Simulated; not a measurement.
# S8La4Cu4, PBE: a self-consistent calculation at fixed positions

Program: an electronic-structure code (development build), plane waves with its own PAW datasets. The cell is a known structure type with other elements put in, at an estimated volume. It was generated, and needn't be a real material.

## Input

Lengths are in Å, energies in eV and positions fractional. Keys for the starting density, mixing and convergence are left out.

```yaml
crystal:
  lattice:
    - [6.528354, 0.0, 0.0]
    - [0.0, 7.263659, 0.0]
    - [-0.909737, 0.0, 6.842739]
  atoms:
    - { symbol: S, position: [0.58664, 0.27418, 0.00057] }
    - { symbol: S, position: [0.41336, 0.77418, 0.49943] }
    - { symbol: S, position: [0.41336, 0.72582, 0.99943] }
    - { symbol: S, position: [0.58664, 0.22582, 0.50057] }
    - { symbol: La, position: [0.30828, 0.04995, 0.19935] }
    - { symbol: La, position: [0.69172, 0.54995, 0.30065] }
    - { symbol: La, position: [0.69172, 0.95005, 0.80065] }
    - { symbol: La, position: [0.30828, 0.45005, 0.69935] }
    - { symbol: S, position: [0.09587, 0.38951, 0.27735] }
    - { symbol: S, position: [0.90413, 0.88951, 0.22265] }
    - { symbol: S, position: [0.90413, 0.61049, 0.72265] }
    - { symbol: S, position: [0.09587, 0.11049, 0.77735] }
    - { symbol: Cu, position: [0.072, 0.6621, 0.0522] }
    - { symbol: Cu, position: [0.928, 0.1621, 0.4478] }
    - { symbol: Cu, position: [0.928, 0.3379, 0.9478] }
    - { symbol: Cu, position: [0.072, 0.8379, 0.5522] }
kpoints:
  mp_grid: { grid: [3, 3, 3], shift: [0.5, 0.5, 0.5] }
magnetization:
  spin_polarized: false
scf:
  occupations: { method: fermi_dirac, width: 0.0412 }
  lower_state_search: "off"
hamiltonian:
  pseudopotentials: { kind: paw }
  xc: pbe
basis:
  ecutwfc: 420
```

## Result

- Free energy: -58741.0469 eV per cell, -3671.3154 eV per atom (its zero depends on the PAW datasets)
- Energy extrapolated to zero smearing: -58741.0469 eV per cell
- Valence electrons: 168
- k-points at the start of the run: 10
- Spin: not polarised

Electrons near each atom are the smooth valence density's integral over a sphere (radii in Å: S 1.32, La 1.40, Cu 1.40). The spheres may overlap, only waves up to 11 Å⁻¹ are summed, and the values aren't ionic charges.

| Atom | Electrons |
|---|---|
| S 1 | 5.47 |
| S 2 | 5.47 |
| S 3 | 5.47 |
| S 4 | 5.47 |
| La 5 | 8.21 |
| La 6 | 8.21 |
| La 7 | 8.21 |
| La 8 | 8.21 |
| S 9 | 5.43 |
| S 10 | 5.43 |
| S 11 | 5.43 |
| S 12 | 5.43 |
| Cu 13 | 18.61 |
| Cu 14 | 18.61 |
| Cu 15 | 18.61 |
| Cu 16 | 18.61 |

Long-wave Fourier components of the smooth valence density, as its integral over the cell times exp(-iG·r), in electrons:

| h k l | d, Å | Re | Im |
|---|---|---|---|
| 1 0 0 | 6.471 | 51.0 | 0.00 |
| 0 1 1 | 4.981 | -25.6 | 0.00 |
| 0 1 -1 | 4.981 | -25.6 | 0.00 |
| 1 1 0 | 4.832 | 19.8 | 0.00 |
| 1 -1 0 | 4.832 | -19.8 | 0.00 |
| 1 1 -1 | 4.144 | -18.8 | 0.00 |
| 1 -1 -1 | 4.144 | -18.8 | 0.00 |
| 1 1 1 | 3.776 | -35.1 | 0.00 |
| 1 -1 1 | 3.776 | -35.1 | 0.00 |
| 0 2 0 | 3.632 | -22.1 | 0.00 |
| 0 0 2 | 3.421 | 33.7 | 0.00 |
| 2 0 0 | 3.236 | 33.7 | 0.00 |
| 0 2 1 | 3.208 | -15.7 | 0.00 |
| 0 2 -1 | 3.208 | 15.7 | 0.00 |

This state isn't known to be the ground state.
